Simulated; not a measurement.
# HoInAg2, PBE +U: a self-consistent calculation at fixed positions

Program: an electronic-structure code (development build), plane waves with its own PAW datasets. The cell is strained, with displaced atoms. It was generated, and needn't be a real material.

## Input

Lengths are in Å, energies in eV and positions fractional. Keys for the starting density, mixing and convergence are left out.

```yaml
crystal:
  lattice:
    - [-0.006672, 3.49093, 3.421788]
    - [3.49136, -0.027169, 3.442285]
    - [3.500746, 3.520812, -0.036555]
  atoms:
    - { symbol: Ho, position: [0.979556, 0.018902, 0.995488] }
    - { symbol: In, position: [0.53823, 0.494534, 0.468565] }
    - { symbol: Ag, position: [0.264911, 0.240133, 0.166194] }
    - { symbol: Ag, position: [0.755578, 0.741094, 0.79117] }
kpoints:
  mp_grid: { grid: [5, 5, 5], shift: [0.5, 0.0, 0.0] }
magnetization:
  spin_polarized: true
scf:
  occupations: { method: fermi_dirac }
hamiltonian:
  pseudopotentials: { kind: paw }
  xc: pbe
  hubbard:
    projectors: all-electron-ortho-atomic
    sites: [{ species: Ho, l: f, u_eff: 5.29 }]
basis:
  ecutwfc: 420
```

## Result

- Free energy: -32098.5842 eV per cell, -8024.6460 eV per atom (its zero depends on the PAW datasets)
- Energy extrapolated to zero smearing: -32098.5577 eV per cell
- Valence electrons: 72
- k-points at the start of the run: 63
- Spin: collinear
- Total spin moment of the cell: about 4.1 μB

Electrons near each atom are the smooth valence density's integral over a sphere (radii in Å: Ho 1.40, In 1.40, Ag 1.40). The spheres may overlap, only waves up to 11 Å⁻¹ are summed, and the values aren't ionic charges. The spin moments are the program's own, from other spheres that don't overlap.

| Atom | Electrons | Spin moment, μB |
|---|---|---|
| Ho 1 | 18.81 | 4.01 |
| In 2 | 11.50 | -0.01 |
| Ag 3 | 18.17 | 0.00 |
| Ag 4 | 18.16 | 0.00 |

Eigenvalues of the Hubbard occupation matrices (spin up; spin down):

- Ho 1 4f: 1.00 1.00 1.00 1.00 1.00 1.00 1.00; 0.01 0.01 0.01 0.01 1.00 1.00 1.00

Long-wave Fourier components of the smooth valence density, as its integral over the cell times exp(-iG·r), in electrons:

| h k l | d, Å | Re | Im |
|---|---|---|---|
| 0 0 1 | 4.058 | 18.1 | 0.14 |
| 0 1 0 | 4.044 | 6.45 | -2.20 |
| 1 0 0 | 4.012 | 5.71 | 4.33 |
| 1 1 1 | 4.002 | -4.18 | -0.70 |
| 1 0 1 | 3.519 | -2.93 | 0.13 |
| 0 1 1 | 3.499 | -2.28 | -4.33 |
| 1 1 0 | 3.450 | -4.79 | -1.44 |
| 0 1 -1 | 2.484 | 37.3 | -4.18 |
| 1 1 2 | 2.482 | 32.6 | 5.96 |
| 1 -1 0 | 2.481 | 38.4 | -1.52 |
| 1 0 -1 | 2.462 | 36.0 | -5.28 |
| 1 2 1 | 2.451 | 36.8 | 2.93 |
| 2 1 1 | 2.444 | 36.9 | 1.64 |
| 1 0 2 | 2.128 | -7.42 | -1.46 |

This state isn't known to be the ground state. An open f shell has many self-consistent states, and a run often ends in a higher one.
